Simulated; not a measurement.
# Al2Cu4Mn2Be2Li2Sb2, PBE: a self-consistent calculation at fixed positions

Program: an electronic-structure code (development build), plane waves with its own PAW datasets. The cell is a stack of two films. It was generated, and needn't be a real material.

## Input

Lengths are in Å, energies in eV and positions fractional. Keys for the starting density, mixing and convergence are left out.

```yaml
crystal:
  lattice:
    - [4.244247, -0.033118, -0.156316]
    - [-2.093442, -3.498513, 0.126724]
    - [-0.535909, -0.192258, 13.880398]
  atoms:
    - { symbol: Al, position: [0.465452, 0.289559, 0.1628] }
    - { symbol: Al, position: [0.794491, 0.041091, 0.382709] }
    - { symbol: Cu, position: [0.802021, 0.994241, 0.203688] }
    - { symbol: Cu, position: [0.139406, 0.651294, 0.452343] }
    - { symbol: Cu, position: [0.110446, 0.650617, 0.086226] }
    - { symbol: Cu, position: [0.409032, 0.293517, 0.332332] }
    - { symbol: Mn, position: [0.801766, 0.001354, 0.030936] }
    - { symbol: Mn, position: [0.145838, 0.68758, 0.282489] }
    - { symbol: Be, position: [0.204758, 0.249799, 0.93116] }
    - { symbol: Be, position: [0.854474, 0.607312, 0.713794] }
    - { symbol: Li, position: [0.506373, 0.917306, 0.559399] }
    - { symbol: Li, position: [0.502124, 0.892753, 0.769711] }
    - { symbol: Sb, position: [0.195273, 0.265548, 0.651011] }
    - { symbol: Sb, position: [0.827719, 0.598534, 0.876507] }
kpoints:
  mp_grid: { grid: [5, 5, 2], shift: [0.0, 0.5, 0.0] }
magnetization:
  spin_polarized: false
scf:
  occupations: { method: fermi_dirac }
  lower_state_search: "off"
hamiltonian:
  pseudopotentials: { kind: paw }
  xc: pbe
basis:
  ecutwfc: 420
```

## Result

- Free energy: -48933.5667 eV per cell, -3495.2548 eV per atom (its zero depends on the PAW datasets)
- Energy extrapolated to zero smearing: -48933.3645 eV per cell
- Valence electrons: 152
- k-points at the start of the run: 26
- Spin: not polarised

Electrons near each atom are the smooth valence density's integral over a sphere (radii in Å: Al 1.40, Cu 1.40, Mn 1.40, Be 1.31, Li 1.40, Sb 1.40). The spheres may overlap, only waves up to 11 Å⁻¹ are summed, and the values aren't ionic charges.

| Atom | Electrons |
|---|---|
| Al 1 | 2.36 |
| Al 2 | 2.37 |
| Cu 3 | 18.93 |
| Cu 4 | 18.63 |
| Cu 5 | 18.68 |
| Cu 6 | 18.96 |
| Mn 7 | 14.54 |
| Mn 8 | 14.76 |
| Be 9 | 2.03 |
| Be 10 | 2.01 |
| Li 11 | 3.28 |
| Li 12 | 2.93 |
| Sb 13 | 13.27 |
| Sb 14 | 13.36 |

Long-wave Fourier components of the smooth valence density, as its integral over the cell times exp(-iG·r), in electrons:

| h k l | d, Å | Re | Im |
|---|---|---|---|
| 0 0 1 | 13.847 | 5.96 | -42.3 |
| 0 0 2 | 6.923 | -6.66 | 0.39 |
| 0 0 3 | 4.616 | 12.3 | -4.72 |
| 1 0 0 | 3.655 | 29.1 | -14.0 |
| 1 -1 0 | 3.599 | -12.5 | 3.27 |
| 1 0 -1 | 3.579 | 20.6 | 39.6 |
| 1 -1 -1 | 3.552 | -2.79 | -6.19 |
| 0 1 0 | 3.514 | -5.56 | 17.9 |
| 1 0 1 | 3.491 | 6.24 | 28.2 |
| 0 0 4 | 3.462 | -5.33 | -8.29 |
| 0 1 1 | 3.429 | 21.4 | 4.87 |
| 1 -1 1 | 3.418 | 5.57 | 20.2 |
| 0 1 -1 | 3.383 | 2.83 | 18.8 |
| 1 0 -2 | 3.302 | 9.35 | 12.0 |

This state isn't known to be the ground state.
